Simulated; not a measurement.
# Se2HoRb, PBE: a self-consistent calculation at fixed positions

Program: an electronic-structure code (development build), plane waves with its own PAW datasets. The cell matches entry 4318776 of the Crystallography Open Database, at 1.016 times its volume per atom.

## Input

Lengths are in Å, energies in eV and positions fractional. Keys for the starting density, mixing and convergence are left out.

```yaml
crystal:
  lattice:
    - [2.104605, 3.645281, 0.0]
    - [-2.104605, 3.645281, 0.0]
    - [-2.104605, 1.21509, 7.92601]
  atoms:
    - { symbol: Se, position: [0.23239, 0.53522, 0.69717] }
    - { symbol: Se, position: [0.76761, 0.46478, 0.30283] }
    - { symbol: Ho, position: [0.5, 0.0, 0.5] }
    - { symbol: Rb, position: [0.0, 0.0, 0.0] }
kpoints:
  mp_grid: { grid: [5, 5, 3], shift: [0.0, 0.0, 0.0] }
magnetization:
  spin_polarized: false
scf:
  occupations: { method: fermi_dirac }
  lower_state_search: "off"
hamiltonian:
  pseudopotentials: { kind: paw }
  xc: pbe
basis:
  ecutwfc: 420
```

## Result

- Free energy: -25528.8108 eV per cell, -6382.2027 eV per atom (its zero depends on the PAW datasets)
- Energy extrapolated to zero smearing: -25528.4636 eV per cell
- Valence electrons: 62
- k-points at the start of the run: 24
- Spin: not polarised

Electrons near each atom are the smooth valence density's integral over a sphere (radii in Å: Se 1.40, Ho 1.40, Rb 1.40). The spheres may overlap, only waves up to 11 Å⁻¹ are summed, and the values aren't ionic charges.

| Atom | Electrons |
|---|---|
| Se 1 | 15.07 |
| Se 2 | 15.07 |
| Ho 3 | 18.86 |
| Rb 4 | 7.43 |

Long-wave Fourier components of the smooth valence density, as its integral over the cell times exp(-iG·r), in electrons:

| h k l | d, Å | Re | Im |
|---|---|---|---|
| 0 0 1 | 7.926 | -21.4 | 0.00 |
| 0 0 2 | 3.963 | 1.21 | 0.00 |
| 1 1 0 | 3.603 | -7.25 | 0.00 |
| 0 1 1 | 3.603 | -7.25 | 0.00 |
| 1 0 0 | 3.603 | -7.25 | 0.00 |
| 1 1 1 | 3.485 | -3.57 | 0.00 |
| 0 1 0 | 3.485 | -3.57 | 0.00 |
| 1 0 -1 | 3.485 | -3.57 | 0.00 |
| 0 1 2 | 3.107 | 38.4 | 0.00 |
| 1 1 -1 | 3.107 | 38.4 | 0.00 |
| 1 0 1 | 3.107 | 38.4 | 0.00 |
| 0 1 -1 | 2.893 | 1.96 | 0.00 |
| 1 1 2 | 2.893 | 1.96 | 0.00 |
| 1 0 -2 | 2.893 | 1.96 | 0.00 |

This state isn't known to be the ground state.
